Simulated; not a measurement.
# MoH4, a composed functional: a self-consistent calculation at fixed positions

Program: an electronic-structure code (development build), plane waves with its own PAW datasets. The system is an isolated atom, molecule or cluster in a periodic box.

## Input

Lengths are in Å, energies in eV and positions fractional. Keys for the starting density, mixing and convergence are left out.

```yaml
crystal:
  lattice:
    - [13.450423, 0.0, 0.0]
    - [0.0, 13.450423, 0.0]
    - [0.0, 0.0, 13.450423]
  atoms:
    - { symbol: Mo, position: [0.5, 0.5, 0.5], spin: 2 }
    - { symbol: H, position: [0.577450938, 0.577450938, 0.577450938] }
    - { symbol: H, position: [0.577450938, 0.422549062, 0.422549062] }
    - { symbol: H, position: [0.422549062, 0.577450938, 0.422549062] }
    - { symbol: H, position: [0.422549062, 0.422549062, 0.577450938] }
kpoints:
  mp_grid: { grid: [1, 1, 1], shift: [0.0, 0.0, 0.0] }
magnetization:
  spin_polarized: true
scf:
  occupations: { method: gaussian, width: 0.0606 }
hamiltonian:
  pseudopotentials: { kind: paw }
  xc: { exchange: { rpw86: 0.56, b88: 0.44 }, correlation: pbe }
basis:
  ecutwfc: 420
```

## Result

- Free energy: -5045.0576 eV per cell, -1009.0115 eV per atom (its zero depends on the PAW datasets)
- Energy extrapolated to zero smearing: -5045.0576 eV per cell
- Valence electrons: 18
- k-points at the start of the run: 1
- Spin: collinear
- Total spin moment of the cell: about 2.0 μB

Electrons near each atom are the smooth valence density's integral over a sphere (radii in Å: Mo 1.40, H 0.66). The spheres may overlap, only waves up to 11 Å⁻¹ are summed, and the values aren't ionic charges. The spin moments are the program's own, from other spheres that don't overlap.

| Atom | Electrons | Spin moment, μB |
|---|---|---|
| Mo 1 | 12.41 | 0.93 |
| H 2 | 0.65 | -0.03 |
| H 3 | 0.65 | -0.03 |
| H 4 | 0.65 | -0.03 |
| H 5 | 0.65 | -0.03 |

Long-wave Fourier components of the smooth valence density, as its integral over the cell times exp(-iG·r), in electrons:

| h k l | d, Å | Re | Im |
|---|---|---|---|
| 0 0 1 | 13.450 | -16.9 | 0.00 |
| 0 1 0 | 13.450 | -16.9 | 0.00 |
| 1 0 0 | 13.450 | -16.9 | 0.00 |
| 0 1 1 | 9.511 | 16.0 | 0.00 |
| 0 1 -1 | 9.511 | 16.0 | 0.00 |
| 1 0 1 | 9.511 | 16.0 | 0.00 |
| 1 0 -1 | 9.511 | 16.0 | 0.00 |
| 1 1 0 | 9.511 | 16.0 | 0.00 |
| 1 -1 0 | 9.511 | 16.0 | 0.00 |
| 1 1 1 | 7.766 | -15.1 | -0.45 |
| 1 1 -1 | 7.766 | -15.1 | 0.45 |
| 1 -1 1 | 7.766 | -15.1 | 0.45 |
| 1 -1 -1 | 7.766 | -15.1 | -0.45 |
| 0 0 2 | 6.725 | 14.2 | 0.00 |

This state isn't known to be the ground state.
